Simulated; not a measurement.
# F4Mn2, PBE: a self-consistent calculation at fixed positions

Program: an electronic-structure code (development build), plane waves with its own PAW datasets. The cell is disordered. It was generated, and needn't be a real material.

## Input

Lengths are in Å, energies in eV and positions fractional. Keys for the starting density, mixing and convergence are left out.

```yaml
crystal:
  lattice:
    - [4.511635, 0.535287, 0.049267]
    - [0.11594, 4.637663, 0.300715]
    - [-0.865101, 0.247561, 4.156084]
  atoms:
    - { symbol: F, position: [0.847531, 0.856461, 0.437869] }
    - { symbol: F, position: [0.545232, 0.953026, 0.050429] }
    - { symbol: F, position: [0.911883, 0.641154, 0.092383] }
    - { symbol: F, position: [0.189646, 0.615036, 0.721967] }
    - { symbol: Mn, position: [0.988793, 0.152822, 0.888026] }
    - { symbol: Mn, position: [0.474436, 0.453679, 0.29775] }
kpoints:
  mp_grid: { grid: [4, 4, 4], shift: [0.0, 0.5, 0.0] }
magnetization:
  spin_polarized: false
scf:
  occupations: { method: fermi_dirac }
  lower_state_search: "off"
hamiltonian:
  pseudopotentials: { kind: paw }
  xc: pbe
basis:
  ecutwfc: 420
```

## Result

- Free energy: -11017.0465 eV per cell, -1836.1744 eV per atom (its zero depends on the PAW datasets)
- Energy extrapolated to zero smearing: -11016.6926 eV per cell
- Valence electrons: 58
- k-points at the start of the run: 32
- Spin: not polarised

Electrons near each atom are the smooth valence density's integral over a sphere (radii in Å: F 0.96, Mn 1.40). The spheres may overlap, only waves up to 11 Å⁻¹ are summed, and the values aren't ionic charges.

| Atom | Electrons |
|---|---|
| F 1 | 6.56 |
| F 2 | 6.58 |
| F 3 | 6.59 |
| F 4 | 6.56 |
| Mn 5 | 13.54 |
| Mn 6 | 13.52 |

Long-wave Fourier components of the smooth valence density, as its integral over the cell times exp(-iG·r), in electrons:

| h k l | d, Å | Re | Im |
|---|---|---|---|
| 0 1 0 | 4.551 | -3.53 | 2.18 |
| 1 0 0 | 4.402 | 5.33 | 3.27 |
| 0 0 1 | 4.134 | 9.77 | -5.14 |
| 1 1 0 | 3.470 | 5.91 | 9.07 |
| 1 0 -1 | 3.378 | -0.07 | -15.5 |
| 0 1 1 | 3.311 | 11.0 | 3.28 |
| 1 -1 0 | 2.927 | 10.5 | 7.75 |
| 0 1 -1 | 2.859 | 3.47 | -12.9 |
| 1 0 1 | 2.746 | 12.3 | 16.7 |
| 1 1 -1 | 2.725 | -12.9 | -13.2 |
| 1 -1 -1 | 2.700 | 3.11 | 15.0 |
| 1 1 1 | 2.595 | 1.04 | -8.66 |
| 0 2 0 | 2.276 | 6.62 | -5.34 |
| 2 0 0 | 2.201 | 17.0 | 6.49 |

This state isn't known to be the ground state.
